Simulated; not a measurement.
# Al2V4O8, r2SCAN +U: a self-consistent calculation at fixed positions

Program: an electronic-structure code (development build), plane waves with its own PAW datasets. The cell is strained, with displaced atoms. It was generated, and needn't be a real material.

## Input

Lengths are in Å, energies in eV and positions fractional. Keys for the starting density, mixing and convergence are left out.

```yaml
crystal:
  lattice:
    - [-0.049379, 4.091482, 4.073664]
    - [4.102438, -0.040893, 4.065178]
    - [4.153489, 4.134047, -0.091944]
  atoms:
    - { symbol: Al, position: [0.018735, 0.017645, 0.952301] }
    - { symbol: Al, position: [0.228582, 0.292448, 0.260185] }
    - { symbol: V, position: [0.631624, 0.628006, 0.620058] }
    - { symbol: V, position: [0.13095, 0.604787, 0.632173] }
    - { symbol: V, position: [0.646269, 0.595563, 0.105002] }
    - { symbol: V, position: [0.601615, 0.102591, 0.650268] }
    - { symbol: O, position: [0.37068, 0.346053, 0.396876] }
    - { symbol: O, position: [0.372623, 0.884226, 0.889505] }
    - { symbol: O, position: [0.388784, 0.364156, 0.848828] }
    - { symbol: O, position: [0.864449, 0.396815, 0.879566] }
    - { symbol: O, position: [0.84382, 0.368254, 0.371544] }
    - { symbol: O, position: [0.87597, 0.877424, 0.896064] }
    - { symbol: O, position: [0.399634, 0.857503, 0.35319] }
    - { symbol: O, position: [0.882305, 0.854021, 0.375481] }
kpoints:
  mp_grid: { grid: [4, 4, 4], shift: [0.5, 0.0, 0.0] }
magnetization:
  spin_polarized: false
scf:
  occupations: { method: fermi_dirac, width: 0.0103 }
  lower_state_search: "off"
hamiltonian:
  pseudopotentials: { kind: paw }
  xc: r2scan
  hubbard:
    projectors: all-electron-ortho-atomic
    sites: [{ species: V, l: d, u_eff: 1.12 }]
basis:
  ecutwfc: 500
```

## Result

- Free energy: -17304.3266 eV per cell, -1236.0233 eV per atom (its zero depends on the PAW datasets)
- Energy extrapolated to zero smearing: -17304.3254 eV per cell
- Valence electrons: 106
- k-points at the start of the run: 32
- Spin: not polarised

Electrons near each atom are the smooth valence density's integral over a sphere (radii in Å: Al 1.40, V 1.40, O 0.95). The spheres may overlap, only waves up to 11 Å⁻¹ are summed, and the values aren't ionic charges.

| Atom | Electrons |
|---|---|
| Al 1 | 4.38 |
| Al 2 | 3.66 |
| V 3 | 12.71 |
| V 4 | 12.75 |
| V 5 | 13.17 |
| V 6 | 13.04 |
| O 7 | 5.95 |
| O 8 | 5.92 |
| O 9 | 5.84 |
| O 10 | 5.97 |
| O 11 | 5.84 |
| O 12 | 5.87 |
| O 13 | 5.73 |
| O 14 | 5.76 |

Eigenvalues of the Hubbard occupation matrices (for one spin):

- V 3 3d: 0.17 0.21 0.27 0.54 0.61
- V 4 3d: 0.17 0.21 0.28 0.45 0.69
- V 5 3d: 0.18 0.22 0.34 0.39 0.64
- V 6 3d: 0.19 0.21 0.37 0.48 0.51

Long-wave Fourier components of the smooth valence density, as the integral over the cell of the density times exp(-iG·r), in electrons:

| h k l | d, Å | Re | Im |
|---|---|---|---|
| 0 0 1 | 4.845 | -11.1 | 15.7 |
| 1 0 0 | 4.778 | -14.9 | 14.7 |
| 0 1 0 | 4.766 | -14.8 | 12.5 |
| 1 1 1 | 4.703 | -11.7 | -17.8 |
| 0 1 1 | 4.152 | 1.37 | 0.34 |
| 1 0 1 | 4.133 | 2.72 | 0.16 |
| 1 1 0 | 4.114 | -4.79 | -0.45 |
| 1 0 -1 | 2.958 | 0.56 | 4.38 |
| 0 1 -1 | 2.946 | 1.00 | 0.55 |
| 1 1 2 | 2.929 | 1.01 | -2.11 |
| 1 -1 0 | 2.929 | 0.51 | -4.19 |
| 1 2 1 | 2.887 | 0.18 | 4.54 |
| 2 1 1 | 2.886 | 0.67 | 1.90 |
| 0 1 2 | 2.522 | 7.40 | 14.0 |

This state isn't known to be the ground state.
